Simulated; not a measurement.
# Ni2Pd4O4, PBE +U: a self-consistent calculation at fixed positions

Program: an electronic-structure code (development build), plane waves with its own PAW datasets. The cell is a known structure type with other elements put in, at an estimated volume. It was generated, and needn't be a real material.

## Input

Lengths are in Å, energies in eV and positions fractional. Keys for the starting density, mixing and convergence are left out.

```yaml
crystal:
  lattice:
    - [5.55242659, 0.0, 0.0]
    - [-1.38810665, 2.40427325, 0.0]
    - [-1.38810665, 0.80142442, 7.61771132]
  atoms:
    - { symbol: Ni, position: [0.0, 0.0, 0.0], spin: 2.0 }
    - { symbol: Ni, position: [0.5, 0.0, 0.0], spin: 2.0 }
    - { symbol: Pd, position: [0.106975, 0.78605, 0.64185], spin: 4.0 }
    - { symbol: Pd, position: [0.606975, 0.78605, 0.64185], spin: 4.0 }
    - { symbol: Pd, position: [0.393025, 0.21395, 0.35815], spin: 4.0 }
    - { symbol: Pd, position: [0.893025, 0.21395, 0.35815], spin: 4.0 }
    - { symbol: O, position: [0.187945, 0.62411, 0.12767], spin: 0.6 }
    - { symbol: O, position: [0.687945, 0.62411, 0.12767], spin: 0.6 }
    - { symbol: O, position: [0.312055, 0.37589, 0.87233], spin: 0.6 }
    - { symbol: O, position: [0.812055, 0.37589, 0.87233], spin: 0.6 }
kpoints:
  mp_grid: { grid: [4, 7, 3], shift: [0.5, 0.5, 0.0] }
magnetization:
  spin_polarized: true
scf:
  occupations: { method: fermi_dirac, width: 0.0106 }
  lower_state_search: "off"
hamiltonian:
  pseudopotentials: { kind: paw }
  xc: pbe
  hubbard:
    projectors: all-electron-ortho-atomic
    sites:
      - { species: Ni, l: d, u_eff: 1.5 }
      - { species: O, l: p, u_eff: 1.51 }
basis:
  ecutwfc: 420
```

## Result

- Free energy: -41828.6161 eV per cell, -4182.8616 eV per atom (its zero depends on the PAW datasets)
- Valence electrons: 132
- Spin: collinear
- Total spin moment of the cell: about 0.3 μB

Electrons near each atom are the smooth valence density's integral over a sphere (radii in Å: Ni 1.38, Pd 1.40, O 0.95). The spheres may overlap, only waves up to 11 Å⁻¹ are summed, and the values aren't ionic charges. The spin moments are the program's own, from other spheres that don't overlap.

| Atom | Electrons | Spin moment, μB |
|---|---|---|
| Ni 1 | 19.28 | -0.73 |
| Ni 2 | 19.28 | -0.73 |
| Pd 3 | 17.31 | 0.45 |
| Pd 4 | 17.31 | 0.45 |
| Pd 5 | 17.31 | 0.45 |
| Pd 6 | 17.31 | 0.45 |
| O 7 | 5.75 | 0.02 |
| O 8 | 5.75 | 0.02 |
| O 9 | 5.75 | 0.02 |
| O 10 | 5.75 | 0.02 |

Long-wave Fourier components of the smooth valence density, as its integral over the cell times exp(-iG·r), in electrons:

| h k l | d, Å | Re | Im |
|---|---|---|---|
| 0 0 1 | 7.618 | 7.96 | 0.00 |
| 0 0 2 | 3.809 | 17.8 | 0.00 |
| 0 0 3 | 2.539 | 48.7 | 0.00 |
| 2 -1 -1 | 2.391 | 21.8 | 0.00 |
| 0 1 0 | 2.391 | 21.8 | 0.00 |
| 2 0 0 | 2.391 | 21.8 | 0.00 |
| 2 -1 0 | 2.353 | -9.30 | 0.00 |
| 0 1 1 | 2.353 | -9.29 | 0.00 |
| 2 0 -1 | 2.353 | -9.31 | 0.00 |
| 0 1 -1 | 2.216 | 30.0 | 0.00 |
| 2 -1 -2 | 2.216 | 30.0 | 0.00 |
| 2 0 1 | 2.216 | 30.0 | 0.00 |
| 2 -1 1 | 2.128 | 60.8 | 0.00 |
| 0 1 2 | 2.128 | 60.8 | 0.00 |

This state isn't known to be the ground state.
